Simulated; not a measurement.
# F6TiRb2K, r2SCAN: a self-consistent calculation at fixed positions

Program: an electronic-structure code (development build), plane waves with its own PAW datasets. The cell is a slab in vacuum. It was generated, and needn't be a real material.

## Input

Lengths are in Å, energies in eV and positions fractional. Keys for the starting density, mixing and convergence are left out.

```yaml
crystal:
  lattice:
    - [6.093986, 0.0, 0.0]
    - [3.065091, 5.203925, 0.0]
    - [0.0, 0.0, 20.90162417]
  atoms:
    - { symbol: F, position: [0.260622, 0.808387, 0.40666696] }
    - { symbol: F, position: [0.44881, 0.431916, 0.54503941] }
    - { symbol: F, position: [0.000225, 0.435556, 0.54329616] }
    - { symbol: F, position: [0.817328, 0.827869, 0.41087036] }
    - { symbol: F, position: [0.819452, 0.251692, 0.40979824] }
    - { symbol: F, position: [0.442801, 0.000593, 0.54328901] }
    - { symbol: Ti, position: [0.303197, 0.297225, 0.59333304], spin: 1.0 }
    - { symbol: Rb, position: [0.295901, 0.30451, 0.41776403] }
    - { symbol: Rb, position: [0.97274, 0.965853, 0.5349051] }
    - { symbol: K, position: [0.632355, 0.631218, 0.47431935] }
kpoints:
  mp_grid: { grid: [4, 4, 1], shift: [0.0, 0.5, 0.0] }
magnetization:
  spin_polarized: true
scf:
  occupations: { method: fermi_dirac, width: 0.0344 }
hamiltonian:
  pseudopotentials: { kind: paw }
  xc: r2scan
efield:
  axis: 3
  dipole_correction: true
basis:
  ecutwfc: 500
```

## Result

- Free energy: -15466.5188 eV per cell, -1546.6519 eV per atom (its zero depends on the PAW datasets)
- Energy extrapolated to zero smearing: -15466.5004 eV per cell
- Valence electrons: 81
- k-points at the start of the run: 8
- Spin: collinear
- Total spin moment of the cell: about 1.0 μB

Electrons near each atom are the smooth valence density's integral over a sphere (radii in Å: F 0.96, Ti 1.40, Rb 1.40, K 1.40). The spheres may overlap, only waves up to 11 Å⁻¹ are summed, and the values aren't ionic charges. The spin moments are the program's own, from other spheres that don't overlap.

| Atom | Electrons | Spin moment, μB |
|---|---|---|
| F 1 | 6.58 | -0.31 |
| F 2 | 6.78 | -0.01 |
| F 3 | 6.75 | 0.01 |
| F 4 | 6.58 | -0.32 |
| F 5 | 6.57 | -0.33 |
| F 6 | 6.76 | 0.01 |
| Ti 7 | 11.65 | 0.84 |
| Rb 8 | 7.44 | 0.00 |
| Rb 9 | 7.45 | 0.00 |
| K 10 | 8.00 | -0.01 |

Long-wave Fourier components of the smooth valence density, as the integral over the cell of the density times exp(-iG·r), in electrons:

| h k l | d, Å | Re | Im |
|---|---|---|---|
| 0 0 1 | 20.902 | -72.5 | -3.17 |
| 0 0 2 | 10.451 | 50.2 | 4.26 |
| 0 0 3 | 6.967 | -21.9 | -1.79 |
| 1 1 0 | 5.267 | -7.17 | 4.15 |
| 1 0 0 | 5.251 | -4.14 | -8.05 |
| 0 0 4 | 5.225 | -3.95 | -4.35 |
| 0 1 0 | 5.204 | -3.44 | -8.68 |
| 1 1 1 | 5.107 | 3.15 | -9.50 |
| 1 1 -1 | 5.107 | 9.45 | 3.95 |
| 1 0 1 | 5.093 | 10.5 | 3.19 |
| 1 0 -1 | 5.093 | -2.61 | 9.38 |
| 0 1 1 | 5.050 | 10.5 | 4.22 |
| 0 1 -1 | 5.050 | -3.65 | 9.86 |
| 1 1 2 | 4.703 | 1.27 | 10.2 |

This state isn't known to be the ground state.
